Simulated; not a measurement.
# Mg4Li4Sn4, a composed functional: a self-consistent calculation at fixed positions

Program: an electronic-structure code (development build), plane waves with its own PAW datasets. The cell is a known structure type with other elements put in, then strained and with its atoms displaced. It was generated, and needn't be a real material.

## Input

Lengths are in Å, energies in eV and positions fractional. Keys for the starting density, mixing and convergence are left out.

```yaml
crystal:
  lattice:
    - [7.406296, 0.05209, -0.085461]
    - [0.030883, 4.343788, -0.016946]
    - [-0.09503, -0.031782, 8.188254]
  atoms:
    - { symbol: Mg, position: [0.649817, 0.222003, 0.071349] }
    - { symbol: Mg, position: [0.840402, 0.746365, 0.561246] }
    - { symbol: Mg, position: [0.172293, 0.250596, 0.424851] }
    - { symbol: Mg, position: [0.351385, 0.740973, 0.934112] }
    - { symbol: Li, position: [0.52626, 0.278726, 0.679612] }
    - { symbol: Li, position: [0.970149, 0.764533, 0.183654] }
    - { symbol: Li, position: [0.015082, 0.273138, 0.824638] }
    - { symbol: Li, position: [0.469753, 0.690323, 0.305959] }
    - { symbol: Sn, position: [0.24545, 0.279367, 0.110801] }
    - { symbol: Sn, position: [0.225899, 0.753803, 0.60631] }
    - { symbol: Sn, position: [0.78077, 0.239615, 0.36908] }
    - { symbol: Sn, position: [0.738324, 0.759887, 0.905556] }
kpoints:
  mp_grid: { grid: [3, 4, 3], shift: [0.5, 0.5, 0.5] }
magnetization:
  spin_polarized: false
scf:
  occupations: { method: fermi_dirac, width: 0.0226 }
  lower_state_search: "off"
hamiltonian:
  pseudopotentials: { kind: paw }
  xc: { exchange: r2scan, correlation: pbe }
basis:
  ecutwfc: 500
```

## Result

- Free energy: -32680.6091 eV per cell, -2723.3841 eV per atom (its zero depends on the PAW datasets)
- Energy extrapolated to zero smearing: -32680.6040 eV per cell
- Valence electrons: 108
- k-points at the start of the run: 18
- Spin: not polarised

Electrons near each atom are the smooth valence density's integral over a sphere (radii in Å: Mg 1.40, Li 1.40, Sn 1.40). The spheres may overlap, only waves up to 11 Å⁻¹ are summed, and the values aren't ionic charges.

| Atom | Electrons |
|---|---|
| Mg 1 | 9.15 |
| Mg 2 | 8.99 |
| Mg 3 | 9.10 |
| Mg 4 | 9.02 |
| Li 5 | 2.43 |
| Li 6 | 2.57 |
| Li 7 | 2.48 |
| Li 8 | 2.50 |
| Sn 9 | 12.40 |
| Sn 10 | 12.38 |
| Sn 11 | 12.41 |
| Sn 12 | 12.39 |

Long-wave Fourier components of the smooth valence density, as its integral over the cell times exp(-iG·r), in electrons:

| h k l | d, Å | Re | Im |
|---|---|---|---|
| 0 0 1 | 8.186 | 1.93 | -3.73 |
| 1 0 0 | 7.404 | 2.19 | -0.29 |
| 1 0 -1 | 5.556 | -17.9 | 3.21 |
| 1 0 1 | 5.429 | -15.8 | 0.87 |
| 0 1 0 | 4.343 | -0.94 | 0.22 |
| 0 0 2 | 4.093 | 22.4 | 0.11 |
| 0 1 -1 | 3.849 | 30.6 | -0.57 |
| 0 1 1 | 3.825 | -30.7 | 0.01 |
| 1 1 0 | 3.769 | -0.52 | 3.44 |
| 1 -1 0 | 3.724 | 1.39 | 5.11 |
| 2 0 0 | 3.702 | -42.0 | -0.09 |
| 1 0 -2 | 3.618 | 15.6 | -0.83 |
| 1 0 2 | 3.548 | -16.4 | -0.54 |
| 1 1 -1 | 3.448 | -7.15 | 1.37 |

This state isn't known to be the ground state.
